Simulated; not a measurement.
# Ge2Fe3V2, r2SCAN: a self-consistent calculation at fixed positions

Program: an electronic-structure code (development build), plane waves with its own PAW datasets. The cell is a crystal's, with a point defect. It was generated, and needn't be a real material.

## Input

Lengths are in Å, energies in eV and positions fractional. Keys for the starting density, mixing and convergence are left out.

```yaml
crystal:
  lattice:
    - [-2.840955, 5.672, 2.846223]
    - [2.887673, 0.029737, 2.833468]
    - [2.889183, 2.846001, 0.028226]
  atoms:
    - { symbol: Ge, position: [0.276345, 0.777954, 0.521488] }
    - { symbol: Ge, position: [0.795281, 0.228881, 0.504022] }
    - { symbol: Fe, position: [0.10691, 0.415603, 0.205335] }
    - { symbol: Fe, position: [0.645968, 0.893188, 0.197746] }
    - { symbol: Fe, position: [0.866973, 0.679327, 0.663004] }
    - { symbol: V, position: [0.025378, 0.010641, 0.983459] }
    - { symbol: V, position: [0.506433, 0.583315, 0.920187] }
kpoints:
  mp_grid: { grid: [3, 5, 6], shift: [0.0, 0.5, 0.5] }
magnetization:
  spin_polarized: false
scf:
  occupations: { method: fermi_dirac, width: 0.0251 }
  lower_state_search: "off"
hamiltonian:
  pseudopotentials: { kind: paw }
  xc: r2scan
basis:
  ecutwfc: 500
```

## Result

- Free energy: -27895.5149 eV per cell, -3985.0736 eV per atom (its zero depends on the PAW datasets)
- Energy extrapolated to zero smearing: -27895.5148 eV per cell
- Valence electrons: 102
- k-points at the start of the run: 45
- Spin: not polarised

Electrons near each atom are the smooth valence density's integral over a sphere (radii in Å: Ge 1.40, Fe 1.40, V 1.40). The spheres may overlap, only waves up to 11 Å⁻¹ are summed, and the values aren't ionic charges.

| Atom | Electrons |
|---|---|
| Ge 1 | 13.26 |
| Ge 2 | 14.06 |
| Fe 3 | 16.65 |
| Fe 4 | 16.26 |
| Fe 5 | 16.56 |
| V 6 | 12.66 |
| V 7 | 12.30 |

Long-wave Fourier components of the smooth valence density, as its integral over the cell times exp(-iG·r), in electrons:

| h k l | d, Å | Re | Im |
|---|---|---|---|
| 1 0 0 | 6.559 | 13.8 | 11.8 |
| 0 1 1 | 3.478 | -9.67 | -7.58 |
| 1 0 1 | 3.415 | -9.07 | -3.45 |
| 0 1 0 | 3.404 | -1.86 | 16.4 |
| 1 1 1 | 3.315 | -1.09 | 17.3 |
| 2 0 0 | 3.280 | -2.57 | -6.17 |
| 0 0 1 | 3.271 | -2.77 | -5.94 |
| 1 -1 0 | 3.269 | -2.34 | 19.5 |
| 1 -1 -1 | 2.877 | 1.15 | 0.56 |
| 2 0 1 | 2.833 | 1.47 | -20.9 |
| 1 1 0 | 2.822 | 0.06 | -3.07 |
| 2 1 1 | 2.619 | 8.12 | -4.90 |
| 2 -1 0 | 2.606 | 0.70 | -2.68 |
| 1 0 -1 | 2.603 | 0.51 | -5.06 |

This state isn't known to be the ground state.
